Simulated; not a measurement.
# PtClCo2, PBE with spin-orbit coupling: a self-consistent calculation at fixed positions

Program: an electronic-structure code (development build), plane waves with its own PAW datasets. The cell is a known structure type with other elements put in, at an estimated volume, with no exact symmetry. It was generated, and needn't be a real material.

## Input

Lengths are in Å, energies in eV and positions fractional. Keys for the starting density, mixing and convergence are left out.

```yaml
crystal:
  lattice:
    - [1.674068, 3.06239, 0.015268]
    - [-1.727563, 3.093276, -0.033884]
    - [0.105881, -2.071142, 6.118364]
  atoms:
    - { symbol: Pt, position: [0.517793, 0.484707, 0.497097] }
    - { symbol: Cl, position: [0.999837, 0.998513, 0.995084] }
    - { symbol: Co, position: [0.237256, 0.238084, 0.685965], spin: 2.23, spin_axis: [0.0, 0.0, 1.0] }
    - { symbol: Co, position: [0.762868, 0.756732, 0.303532], spin: 2.23, spin_axis: [1.0, 0.0, 0.0] }
kpoints:
  mp_grid: { grid: [6, 6, 3], shift: [0.0, 0.0, 0.5] }
magnetization:
  noncollinear: true
  spin_orbit: true
scf:
  occupations: { method: methfessel_paxton, width: 0.0979 }
hamiltonian:
  pseudopotentials: { kind: paw_fr }
  xc: pbe
basis:
  ecutwfc: 420
```

## Result

The moments were held by a constraint that the input above leaves out: spin_locking {"lock_directions": true}.

- Free energy: -23887.7254 eV per cell, -5971.9314 eV per atom (its zero depends on the PAW datasets)
- Energy extrapolated to zero smearing: -23887.7253 eV per cell
- Valence electrons: 59
- k-points at the start of the run: 108
- Spin: spinor wavefunctions
- Total spin moment of the cell: about (1.9, 0.0, 1.9) μB

Electrons near each atom are the smooth valence density's integral over a sphere (radii in Å: Pt 1.40, Cl 1.28, Co 1.39). The spheres may overlap, only waves up to 11 Å⁻¹ are summed, and the values aren't ionic charges. The spin moments are the program's own, under a smooth weight round each atom that overlaps its neighbours', so an atom can show some of a neighbour's spin and they needn't add up to the total.

| Atom | Electrons | Spin moment (x, y, z), μB |
|---|---|---|
| Pt 1 | 17.44 | 0.23, 0.00, 0.24 |
| Cl 2 | 6.16 | 0.02, 0.00, 0.02 |
| Co 3 | 16.81 | 0.02, 0.00, 1.55 |
| Co 4 | 16.76 | 1.53, 0.00, 0.02 |

Long-wave Fourier components of the smooth valence density, as its integral over the cell times exp(-iG·r), in electrons:

| h k l | d, Å | Re | Im |
|---|---|---|---|
| 0 0 1 | 6.110 | -21.2 | -0.48 |
| 0 0 2 | 3.055 | -3.92 | -0.60 |
| 1 1 -1 | 3.038 | -1.60 | 0.20 |
| 0 1 0 | 2.946 | -5.70 | -0.96 |
| 1 0 0 | 2.927 | -5.13 | 1.18 |
| 1 1 0 | 2.912 | -10.6 | -0.52 |
| 0 1 -1 | 2.874 | -9.72 | 1.13 |
| 1 0 -1 | 2.794 | -10.0 | -0.64 |
| 1 1 -2 | 2.562 | 30.6 | -1.56 |
| 1 0 1 | 2.509 | 31.7 | -0.08 |
| 0 1 1 | 2.477 | 31.5 | 2.10 |
| 0 1 -2 | 2.354 | 7.86 | -1.30 |
| 1 1 1 | 2.350 | 4.78 | 0.60 |
| 1 0 -2 | 2.276 | 7.43 | 0.17 |
